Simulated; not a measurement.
# Ca4Sb2, r2SCAN with spin-orbit coupling: a self-consistent calculation at fixed positions

Program: an electronic-structure code (development build), plane waves with its own PAW datasets. The cell is a known structure type with other elements put in, at an estimated volume. It was generated, and needn't be a real material.

## Input

Lengths are in Å, energies in eV and positions fractional. Keys for the starting density, mixing and convergence are left out.

```yaml
crystal:
  lattice:
    - [0.0, 4.716946, 0.0]
    - [4.716946, 0.0, 0.0]
    - [2.358473, 2.358473, -8.264648]
  atoms:
    - { symbol: Ca, position: [0.5, 0.0, 0.0] }
    - { symbol: Ca, position: [0.0, 0.5, 0.0] }
    - { symbol: Ca, position: [0.334, 0.334, 0.332] }
    - { symbol: Ca, position: [0.666, 0.666, 0.668] }
    - { symbol: Sb, position: [0.14, 0.14, 0.72] }
    - { symbol: Sb, position: [0.86, 0.86, 0.28] }
kpoints:
  mp_grid: { grid: [4, 4, 2], shift: [0.5, 0.5, 0.5] }
magnetization:
  noncollinear: true
  spin_orbit: true
scf:
  occupations: { method: fermi_dirac }
hamiltonian:
  pseudopotentials: { kind: paw_fr }
  xc: r2scan
basis:
  ecutwfc: 500
```

## Result

- Free energy: -20267.2672 eV per cell, -3377.8779 eV per atom (its zero depends on the PAW datasets)
- Energy extrapolated to zero smearing: -20267.2560 eV per cell
- Valence electrons: 70
- k-points at the start of the run: 10
- Spin: spinor wavefunctions, with every site's spin moment under 0.01 μB

Electrons near each atom are the smooth valence density's integral over a sphere (radii in Å: Ca 1.40, Sb 1.40). The spheres may overlap, only waves up to 11 Å⁻¹ are summed, and the values aren't ionic charges.

| Atom | Electrons |
|---|---|
| Ca 1 | 8.46 |
| Ca 2 | 8.46 |
| Ca 3 | 8.35 |
| Ca 4 | 8.35 |
| Sb 5 | 13.25 |
| Sb 6 | 13.25 |

Long-wave Fourier components of the smooth valence density, as its integral over the cell times exp(-iG·r), in electrons:

| h k l | d, Å | Re | Im |
|---|---|---|---|
| 0 0 1 | 8.265 | 4.01 | 0.00 |
| 0 1 0 | 4.536 | 7.47 | 0.00 |
| 0 1 1 | 4.536 | 7.47 | 0.00 |
| 1 0 0 | 4.536 | 7.47 | 0.00 |
| 1 0 1 | 4.536 | 7.47 | 0.00 |
| 0 0 2 | 4.132 | -13.9 | 0.00 |
| 0 1 2 | 3.583 | -5.44 | 0.00 |
| 0 1 -1 | 3.583 | -5.44 | 0.00 |
| 1 0 2 | 3.583 | -5.44 | 0.00 |
| 1 0 -1 | 3.583 | -5.44 | 0.00 |
| 1 1 1 | 3.335 | 19.6 | 0.00 |
| 1 -1 0 | 3.335 | 19.6 | 0.00 |
| 1 1 0 | 3.093 | -20.3 | 0.00 |
| 1 1 2 | 3.093 | -20.3 | 0.00 |

This state isn't known to be the ground state.
